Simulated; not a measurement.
# Pb2F2Te2, PBE: a self-consistent calculation at fixed positions

Program: an electronic-structure code (development build), plane waves with its own PAW datasets. The cell is a known structure type with other elements put in, at an estimated volume. It was generated, and needn't be a real material.

## Input

Lengths are in Å, energies in eV and positions fractional. Keys for the starting density, mixing and convergence are left out.

```yaml
crystal:
  lattice:
    - [4.064771, 0.0, 0.0]
    - [0.0, 4.064771, 0.0]
    - [0.0, 0.0, 8.441494]
  atoms:
    - { symbol: Pb, position: [0.25, 0.25, 0.16392] }
    - { symbol: Pb, position: [0.75, 0.75, 0.83608] }
    - { symbol: F, position: [0.25, 0.25, 0.66297] }
    - { symbol: F, position: [0.75, 0.75, 0.33703] }
    - { symbol: Te, position: [0.75, 0.25, 0.0] }
    - { symbol: Te, position: [0.25, 0.75, 0.0] }
kpoints:
  mp_grid: { grid: [5, 5, 2], shift: [0.0, 0.0, 0.0] }
magnetization:
  spin_polarized: false
scf:
  occupations: { method: fermi_dirac, width: 0.0907 }
  lower_state_search: "off"
hamiltonian:
  pseudopotentials: { kind: paw }
  xc: pbe
basis:
  ecutwfc: 420
```

## Result

- Free energy: -39371.3590 eV per cell, -6561.8932 eV per atom (its zero depends on the PAW datasets)
- Energy extrapolated to zero smearing: -39371.3253 eV per cell
- Valence electrons: 74
- k-points at the start of the run: 12
- Spin: not polarised

Electrons near each atom are the smooth valence density's integral over a sphere (radii in Å: Pb 1.40, F 0.96, Te 1.40). The spheres may overlap, only waves up to 11 Å⁻¹ are summed, and the values aren't ionic charges.

| Atom | Electrons |
|---|---|
| Pb 1 | 12.71 |
| Pb 2 | 12.71 |
| F 3 | 6.55 |
| F 4 | 6.55 |
| Te 5 | 15.04 |
| Te 6 | 15.04 |

Long-wave Fourier components of the smooth valence density, as its integral over the cell times exp(-iG·r), in electrons:

| h k l | d, Å | Re | Im |
|---|---|---|---|
| 0 0 1 | 8.441 | 35.0 | 0.00 |
| 0 0 2 | 4.221 | 8.96 | 0.00 |
| 0 1 1 | 3.662 | -4.85 | 0.00 |
| 0 1 -1 | 3.662 | 4.85 | 0.00 |
| 1 0 1 | 3.662 | -4.85 | 0.00 |
| 1 0 -1 | 3.662 | 4.85 | 0.00 |
| 0 1 2 | 2.928 | -22.6 | 0.00 |
| 0 1 -2 | 2.928 | 22.6 | 0.00 |
| 1 0 2 | 2.928 | -22.6 | 0.00 |
| 1 0 -2 | 2.928 | 22.6 | 0.00 |
| 1 1 0 | 2.874 | -6.89 | 0.00 |
| 1 -1 0 | 2.874 | 6.89 | 0.00 |
| 0 0 3 | 2.814 | 14.4 | 0.00 |
| 1 1 1 | 2.721 | 15.6 | 0.00 |

This state isn't known to be the ground state.
